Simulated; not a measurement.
# Rh6P4Al, r2SCAN: a self-consistent calculation at fixed positions

Program: an electronic-structure code (development build), plane waves with its own PAW datasets. The cell is a known structure type with other elements put in, then strained and with its atoms displaced. It was generated, and needn't be a real material.

## Input

Lengths are in Å, energies in eV and positions fractional. Keys for the starting density, mixing and convergence are left out.

```yaml
crystal:
  lattice:
    - [3.54586, 6.112064, -0.02298]
    - [-3.575996, 6.129463, 0.016465]
    - [-0.019748, -0.001883, 3.531305]
  atoms:
    - { symbol: Rh, position: [0.191862, 0.607361, 0.488067] }
    - { symbol: Rh, position: [0.623309, 0.184114, 0.493611] }
    - { symbol: Rh, position: [0.193017, 0.187652, 0.516225] }
    - { symbol: Rh, position: [0.534445, 0.9275, 0.997586] }
    - { symbol: Rh, position: [0.933093, 0.539783, 0.000427] }
    - { symbol: Rh, position: [0.531252, 0.537155, 0.995648] }
    - { symbol: P, position: [0.339917, 0.332744, 0.000999] }
    - { symbol: Al, position: [0.998611, 0.987865, 0.995449] }
    - { symbol: P, position: [0.820196, 0.359947, 0.460844] }
    - { symbol: P, position: [0.373507, 0.80617, 0.517937] }
    - { symbol: P, position: [0.812902, 0.823351, 0.494162] }
kpoints:
  mp_grid: { grid: [3, 3, 5], shift: [0.0, 0.5, 0.0] }
magnetization:
  spin_polarized: false
scf:
  occupations: { method: cold, width: 0.0513 }
  lower_state_search: "off"
hamiltonian:
  pseudopotentials: { kind: paw }
  xc: r2scan
basis:
  ecutwfc: 500
```

## Result

- Free energy: -42075.9071 eV per cell, -3825.0825 eV per atom (its zero depends on the PAW datasets)
- Energy extrapolated to zero smearing: -42075.9062 eV per cell
- Valence electrons: 125
- k-points at the start of the run: 23
- Spin: not polarised

Electrons near each atom are the smooth valence density's integral over a sphere (radii in Å: Rh 1.40, P 1.39, Al 1.40). The spheres may overlap, only waves up to 11 Å⁻¹ are summed, and the values aren't ionic charges.

| Atom | Electrons |
|---|---|
| Rh 1 | 16.64 |
| Rh 2 | 16.70 |
| Rh 3 | 16.56 |
| Rh 4 | 16.56 |
| Rh 5 | 16.50 |
| Rh 6 | 16.58 |
| P 7 | 5.17 |
| Al 8 | 1.81 |
| P 9 | 5.05 |
| P 10 | 5.08 |
| P 11 | 5.17 |

Long-wave Fourier components of the smooth valence density, as its integral over the cell times exp(-iG·r), in electrons:

| h k l | d, Å | Re | Im |
|---|---|---|---|
| 0 1 0 | 6.169 | -15.1 | -3.53 |
| 1 0 0 | 6.143 | -15.5 | -4.22 |
| 1 1 0 | 6.121 | -16.0 | 5.24 |
| 1 -1 0 | 3.561 | -15.5 | 2.10 |
| 1 2 0 | 3.548 | -14.9 | -2.04 |
| 2 1 0 | 3.533 | -16.5 | 1.52 |
| 0 0 1 | 3.531 | -3.69 | -0.07 |
| 0 2 0 | 3.084 | 10.0 | -22.1 |
| 0 1 1 | 3.077 | -11.8 | 20.9 |
| 1 0 -1 | 3.075 | -13.2 | 18.6 |
| 2 0 0 | 3.071 | 8.30 | -19.9 |
| 2 2 0 | 3.060 | 7.59 | 18.9 |
| 1 1 -1 | 3.060 | -13.4 | -17.5 |
| 1 1 1 | 3.057 | -9.47 | -19.7 |

This state isn't known to be the ground state.
